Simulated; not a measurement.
# GaW4S8, PBE: a self-consistent calculation at fixed positions

Program: an electronic-structure code (development build), plane waves with its own PAW datasets. The cell is a known structure type with other elements put in, then strained and with its atoms displaced. It was generated, and needn't be a real material.

## Input

Lengths are in Å, energies in eV and positions fractional. Keys for the starting density, mixing and convergence are left out.

```yaml
crystal:
  lattice:
    - [0.025948, 4.871053, 4.979628]
    - [4.85083, -0.002544, 5.008119]
    - [4.832743, 4.881457, 0.015544]
  atoms:
    - { symbol: Ga, position: [0.004915, 0.997774, 0.005362] }
    - { symbol: W, position: [0.598945, 0.607359, 0.61083] }
    - { symbol: W, position: [0.189913, 0.601046, 0.607538] }
    - { symbol: W, position: [0.600557, 0.603566, 0.193612] }
    - { symbol: W, position: [0.594047, 0.19307, 0.605528] }
    - { symbol: S, position: [0.374527, 0.361212, 0.364564] }
    - { symbol: S, position: [0.897283, 0.375621, 0.366419] }
    - { symbol: S, position: [0.356623, 0.376135, 0.895792] }
    - { symbol: S, position: [0.372041, 0.89436, 0.372897] }
    - { symbol: S, position: [0.871531, 0.857479, 0.859492] }
    - { symbol: S, position: [0.404623, 0.863651, 0.867174] }
    - { symbol: S, position: [0.878481, 0.870398, 0.396851] }
    - { symbol: S, position: [0.867728, 0.408798, 0.868042] }
kpoints:
  mp_grid: { grid: [3, 3, 3], shift: [0.5, 0.0, 0.5] }
magnetization:
  spin_polarized: false
scf:
  occupations: { method: fermi_dirac, width: 0.0121 }
  lower_state_search: "off"
hamiltonian:
  pseudopotentials: { kind: paw }
  xc: pbe
basis:
  ecutwfc: 420
```

## Result

- Free energy: -52546.8178 eV per cell, -4042.0629 eV per atom (its zero depends on the PAW datasets)
- Energy extrapolated to zero smearing: -52546.8147 eV per cell
- Valence electrons: 117
- k-points at the start of the run: 14
- Spin: not polarised

Electrons near each atom are the smooth valence density's integral over a sphere (radii in Å: Ga 1.40, W 1.40, S 1.32). The spheres may overlap, only waves up to 11 Å⁻¹ are summed, and the values aren't ionic charges.

| Atom | Electrons |
|---|---|
| Ga 1 | 12.32 |
| W 2 | 12.69 |
| W 3 | 12.79 |
| W 4 | 12.72 |
| W 5 | 12.68 |
| S 6 | 5.66 |
| S 7 | 5.60 |
| S 8 | 5.73 |
| S 9 | 5.68 |
| S 10 | 5.45 |
| S 11 | 5.51 |
| S 12 | 5.48 |
| S 13 | 5.47 |

Long-wave Fourier components of the smooth valence density, as its integral over the cell times exp(-iG·r), in electrons:

| h k l | d, Å | Re | Im |
|---|---|---|---|
| 0 1 0 | 5.672 | -12.7 | 11.0 |
| 1 1 1 | 5.669 | -11.9 | -11.5 |
| 0 0 1 | 5.645 | -11.6 | 10.5 |
| 1 0 0 | 5.629 | -12.3 | 8.56 |
| 1 1 0 | 4.986 | 18.6 | 0.11 |
| 1 0 1 | 4.878 | 20.0 | -0.63 |
| 0 1 1 | 4.829 | 17.6 | -0.64 |
| 0 1 -1 | 3.491 | 12.5 | 1.21 |
| 1 2 1 | 3.484 | 12.3 | -0.73 |
| 2 1 1 | 3.482 | 12.3 | -0.22 |
| 1 0 -1 | 3.453 | 12.4 | 0.59 |
| 1 1 2 | 3.434 | 12.2 | -1.21 |
| 1 -1 0 | 3.429 | 12.7 | -0.61 |
| 1 2 0 | 3.001 | 16.6 | 10.3 |

This state isn't known to be the ground state.
